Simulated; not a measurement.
# S4Fe2K2, r2SCAN +U: a self-consistent calculation at fixed positions

Program: an electronic-structure code (development build), plane waves with its own PAW datasets. The cell matches entry 1527168 of the Crystallography Open Database, at 1.007 times its volume per atom.

## Input

Lengths are in Å, energies in eV and positions fractional. Keys for the starting density, mixing and convergence are left out.

```yaml
crystal:
  lattice:
    - [3.53328868, 5.65326189, 0.0]
    - [3.53328868, -5.65326189, 0.0]
    - [2.07134914, 0.0, -5.00068101]
  atoms:
    - { symbol: S, position: [0.306, 0.084, 0.9] }
    - { symbol: S, position: [0.916, 0.694, 0.6] }
    - { symbol: S, position: [0.694, 0.916, 0.1] }
    - { symbol: S, position: [0.084, 0.306, 0.4] }
    - { symbol: Fe, position: [0.992, 0.008, 0.75], spin: -2.06 }
    - { symbol: Fe, position: [0.008, 0.992, 0.25], spin: 2.06 }
    - { symbol: K, position: [0.355, 0.645, 0.75] }
    - { symbol: K, position: [0.645, 0.355, 0.25] }
kpoints:
  mp_grid: { grid: [3, 3, 4], shift: [0.5, 0.5, 0.5] }
magnetization:
  spin_polarized: true
scf:
  occupations: { method: fermi_dirac, width: 0.0514 }
  lower_state_search: "off"
hamiltonian:
  pseudopotentials: { kind: paw }
  xc: r2scan
  hubbard: { projectors: atomic, sites: [{ species: Fe, l: d, u_eff: 4.55 }] }
basis:
  ecutwfc: 500
```

## Result

- Free energy: -15683.2217 eV per cell, -1960.4027 eV per atom (its zero depends on the PAW datasets)
- Valence electrons: 74
- Spin: collinear
- Total spin moment of the cell: about 0.0 μB

Electrons near each atom are the smooth valence density's integral over a sphere (radii in Å: S 1.32, Fe 1.40, K 1.40). The spheres may overlap, only waves up to 11 Å⁻¹ are summed, and the values aren't ionic charges. The spin moments are the program's own, from other spheres that don't overlap.

| Atom | Electrons | Spin moment, μB |
|---|---|---|
| S 1 | 5.43 | 0.01 |
| S 2 | 5.43 | 0.01 |
| S 3 | 5.43 | -0.01 |
| S 4 | 5.43 | -0.01 |
| Fe 5 | 15.77 | -3.50 |
| Fe 6 | 15.77 | 3.50 |
| K 7 | 7.81 | 0.00 |
| K 8 | 7.81 | 0.00 |

Long-wave Fourier components of the smooth valence density, as its integral over the cell times exp(-iG·r), in electrons:

| h k l | d, Å | Re | Im |
|---|---|---|---|
| 0 1 0 | 5.654 | 24.4 | 0.00 |
| 1 0 0 | 5.654 | 24.4 | 0.00 |
| 1 -1 0 | 5.653 | 28.0 | 0.00 |
| 0 1 1 | 4.572 | -2.90 | 0.00 |
| 1 0 1 | 4.572 | 2.90 | 0.00 |
| 1 -1 1 | 3.746 | -5.66 | 0.00 |
| 1 -1 -1 | 3.746 | 5.66 | 0.00 |
| 1 1 0 | 3.264 | 25.2 | 0.00 |
| 1 -2 0 | 3.264 | 31.0 | 0.00 |
| 2 -1 0 | 3.264 | 31.0 | 0.00 |
| 0 1 -1 | 3.249 | 14.8 | 0.00 |
| 1 0 -1 | 3.249 | -14.8 | 0.00 |
| 1 -2 -1 | 3.010 | 4.60 | 0.00 |
| 2 -1 1 | 3.010 | -4.60 | 0.00 |

This state isn't known to be the ground state.
